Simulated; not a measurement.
# ScAu, PBE: a self-consistent calculation at fixed positions

Program: an electronic-structure code (development build), plane waves with its own PAW datasets. The cell is disordered. It was generated, and needn't be a real material.

## Input

Lengths are in Å, energies in eV and positions fractional. Keys for the starting density, mixing and convergence are left out.

```yaml
crystal:
  lattice:
    - [3.734374, 0.461166, 0.09429]
    - [0.163439, 3.82341, 0.017407]
    - [-0.005168, 0.389667, 3.03432]
  atoms:
    - { symbol: Sc, position: [0.142091, 0.855421, 0.915956] }
    - { symbol: Au, position: [0.614489, 0.288149, 0.369223] }
kpoints:
  mp_grid: { grid: [5, 5, 6], shift: [0.5, 0.0, 0.5] }
magnetization:
  spin_polarized: false
scf:
  occupations: { method: fermi_dirac }
  lower_state_search: "off"
hamiltonian:
  pseudopotentials: { kind: paw }
  xc: pbe
basis:
  ecutwfc: 420
```

## Result

- Free energy: -15286.2910 eV per cell, -7643.1455 eV per atom (its zero depends on the PAW datasets)
- Energy extrapolated to zero smearing: -15286.2519 eV per cell
- Valence electrons: 30
- k-points at the start of the run: 75
- Spin: not polarised

Electrons near each atom are the smooth valence density's integral over a sphere (radii in Å: Sc 1.40, Au 1.40). The spheres may overlap, only waves up to 11 Å⁻¹ are summed, and the values aren't ionic charges.

| Atom | Electrons |
|---|---|
| Sc 1 | 9.47 |
| Au 2 | 17.87 |

Long-wave Fourier components of the smooth valence density, as its integral over the cell times exp(-iG·r), in electrons:

| h k l | d, Å | Re | Im |
|---|---|---|---|
| 0 1 0 | 3.744 | 1.32 | -7.57 |
| 1 0 0 | 3.712 | -5.71 | 3.31 |
| 0 0 1 | 3.032 | -2.64 | -5.52 |
| 1 1 0 | 2.878 | 15.3 | 6.54 |
| 0 1 1 | 2.518 | -4.63 | 13.4 |
| 1 -1 0 | 2.446 | -5.51 | -13.3 |
| 1 0 1 | 2.369 | 13.6 | -0.87 |
| 1 0 -1 | 2.328 | 0.99 | -13.7 |
| 0 1 -1 | 2.222 | 11.5 | 5.76 |
| 1 1 1 | 2.214 | 2.91 | -5.70 |
| 1 1 -1 | 1.980 | -3.17 | -0.53 |
| 1 -1 -1 | 1.974 | 3.78 | -1.10 |
| 0 2 0 | 1.872 | -6.43 | 6.46 |
| 2 0 0 | 1.856 | 0.03 | -9.65 |

This state isn't known to be the ground state.
